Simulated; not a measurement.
# B2, r2SCAN: a self-consistent calculation at fixed positions

Program: an electronic-structure code (development build), plane waves with its own PAW datasets. The system is an isolated atom, molecule or cluster in a periodic box.

## Input

Lengths are in Å, energies in eV and positions fractional. Keys for the starting density, mixing and convergence are left out.

```yaml
crystal:
  lattice:
    - [10.583469, 0.0, 0.0]
    - [0.0, 10.922448, 0.0]
    - [0.0, 0.0, 11.497343]
  atoms:
    - { symbol: B, position: [0.968349, 0.124402, 0.261684] }
    - { symbol: B, position: [0.858971, 0.147886, 0.161902] }
kpoints:
  mp_grid: { grid: [1, 1, 1], shift: [0.0, 0.0, 0.0] }
magnetization:
  spin_polarized: false
scf:
  occupations: { method: fermi_dirac }
  lower_state_search: "off"
hamiltonian:
  pseudopotentials: { kind: paw }
  xc: r2scan
basis:
  ecutwfc: 500
```

## Result

- Free energy: -302.8917 eV per cell, -151.4458 eV per atom (its zero depends on the PAW datasets)
- Energy extrapolated to zero smearing: -302.7316 eV per cell
- Valence electrons: 6
- k-points at the start of the run: 1
- Spin: not polarised

Electrons near each atom are the smooth valence density's integral over a sphere (radii in Å: B 1.15). The spheres may overlap, only waves up to 11 Å⁻¹ are summed, and the values aren't ionic charges.

| Atom | Electrons |
|---|---|
| B 1 | 2.27 |
| B 2 | 2.27 |

Long-wave Fourier components of the smooth valence density, as its integral over the cell times exp(-iG·r), in electrons:

| h k l | d, Å | Re | Im |
|---|---|---|---|
| 0 0 1 | 11.497 | 1.27 | -5.19 |
| 0 1 0 | 10.922 | 3.64 | -4.19 |
| 1 0 0 | 10.584 | 4.47 | 2.70 |
| 0 1 1 | 7.919 | -2.92 | -4.13 |
| 0 1 -1 | 7.919 | 4.30 | 2.21 |
| 1 0 1 | 7.787 | 2.92 | -2.94 |
| 1 0 -1 | 7.787 | -1.54 | 4.94 |
| 1 1 0 | 7.601 | 4.72 | -1.53 |
| 1 -1 0 | 7.601 | 0.81 | 4.65 |
| 1 1 1 | 6.340 | -0.29 | -4.04 |
| 1 1 -1 | 6.340 | 2.52 | 4.09 |
| 1 -1 1 | 6.340 | 3.63 | 0.24 |
| 1 -1 -1 | 6.340 | -4.38 | 1.92 |
| 0 0 2 | 5.749 | -3.34 | -1.74 |

This state isn't known to be the ground state.
